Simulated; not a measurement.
# F5PTiRb2K, r2SCAN +U: a self-consistent calculation at fixed positions

Program: an electronic-structure code (development build), plane waves with its own PAW datasets. The cell is a crystal's, with a point defect. It was generated, and needn't be a real material.

## Input

Lengths are in Å, energies in eV and positions fractional. Keys for the starting density, mixing and convergence are left out.

```yaml
crystal:
  lattice:
    - [0.024519, 4.396188, 4.572778]
    - [4.786846, -0.205328, 4.802625]
    - [4.594675, 4.433863, -0.013156]
  atoms:
    - { symbol: F, position: [0.782642, 0.220757, 0.225122] }
    - { symbol: F, position: [0.232899, 0.778347, 0.212082] }
    - { symbol: P, position: [0.230783, 0.783983, 0.768596] }
    - { symbol: F, position: [0.793124, 0.225245, 0.772993] }
    - { symbol: F, position: [0.219492, 0.199368, 0.779607] }
    - { symbol: F, position: [0.781199, 0.783198, 0.242537] }
    - { symbol: Ti, position: [0.008218, 0.982394, 0.008259], spin: 1.0 }
    - { symbol: Rb, position: [0.256792, 0.260863, 0.240705] }
    - { symbol: Rb, position: [0.750215, 0.739816, 0.748779] }
    - { symbol: K, position: [0.479068, 0.489757, 0.526527] }
kpoints:
  mp_grid: { grid: [4, 3, 4], shift: [0.0, 0.0, 0.5] }
magnetization:
  spin_polarized: true
scf:
  occupations: { method: fermi_dirac }
hamiltonian:
  pseudopotentials: { kind: paw }
  xc: r2scan
  hubbard: { projectors: atomic, sites: [{ species: Ti, l: d, u_eff: 3.21 }] }
basis:
  ecutwfc: 500
```

## Result

- Free energy: -15417.8622 eV per cell, -1541.7862 eV per atom (its zero depends on the PAW datasets)
- Energy extrapolated to zero smearing: -15417.8544 eV per cell
- Valence electrons: 79
- k-points at the start of the run: 24
- Spin: collinear
- Total spin moment of the cell: about -1.0 μB

Electrons near each atom are the smooth valence density's integral over a sphere (radii in Å: F 0.96, P 1.39, Ti 1.40, Rb 1.40, K 1.40). The spheres may overlap, only waves up to 11 Å⁻¹ are summed, and the values aren't ionic charges. The spin moments are the program's own, from other spheres that don't overlap.

| Atom | Electrons | Spin moment, μB |
|---|---|---|
| F 1 | 6.71 | 0.00 |
| F 2 | 6.74 | -0.03 |
| P 3 | 4.78 | -0.31 |
| F 4 | 6.72 | -0.03 |
| F 5 | 6.73 | -0.01 |
| F 6 | 6.73 | -0.01 |
| Ti 7 | 11.53 | 0.08 |
| Rb 8 | 7.45 | -0.02 |
| Rb 9 | 7.47 | -0.01 |
| K 10 | 7.98 | 0.00 |

Eigenvalues of the Hubbard occupation matrices (spin up; spin down):

- Ti 7 3d: 0.15 0.17 0.34 0.47 0.61; 0.16 0.29 0.32 0.34 0.57

Long-wave Fourier components of the smooth valence density, as its integral over the cell times exp(-iG·r), in electrons:

| h k l | d, Å | Re | Im |
|---|---|---|---|
| 0 1 0 | 5.585 | 9.31 | -1.97 |
| 0 0 1 | 5.289 | 8.42 | -2.00 |
| 1 1 1 | 5.260 | 12.2 | -3.24 |
| 1 0 0 | 5.231 | 9.07 | 1.22 |
| 1 1 0 | 4.686 | 14.6 | -0.11 |
| 0 1 1 | 4.673 | 19.8 | -1.25 |
| 1 0 1 | 4.511 | 14.3 | -2.11 |
| 1 2 1 | 3.385 | 17.1 | -0.37 |
| 0 1 -1 | 3.337 | 8.98 | 1.43 |
| 1 -1 0 | 3.303 | 15.5 | 0.42 |
| 1 0 -1 | 3.237 | 14.8 | 0.28 |
| 1 1 2 | 3.191 | 14.8 | -2.51 |
| 2 1 1 | 3.169 | 9.07 | 1.36 |
| 1 2 0 | 2.903 | -0.84 | -4.77 |

This state isn't known to be the ground state.
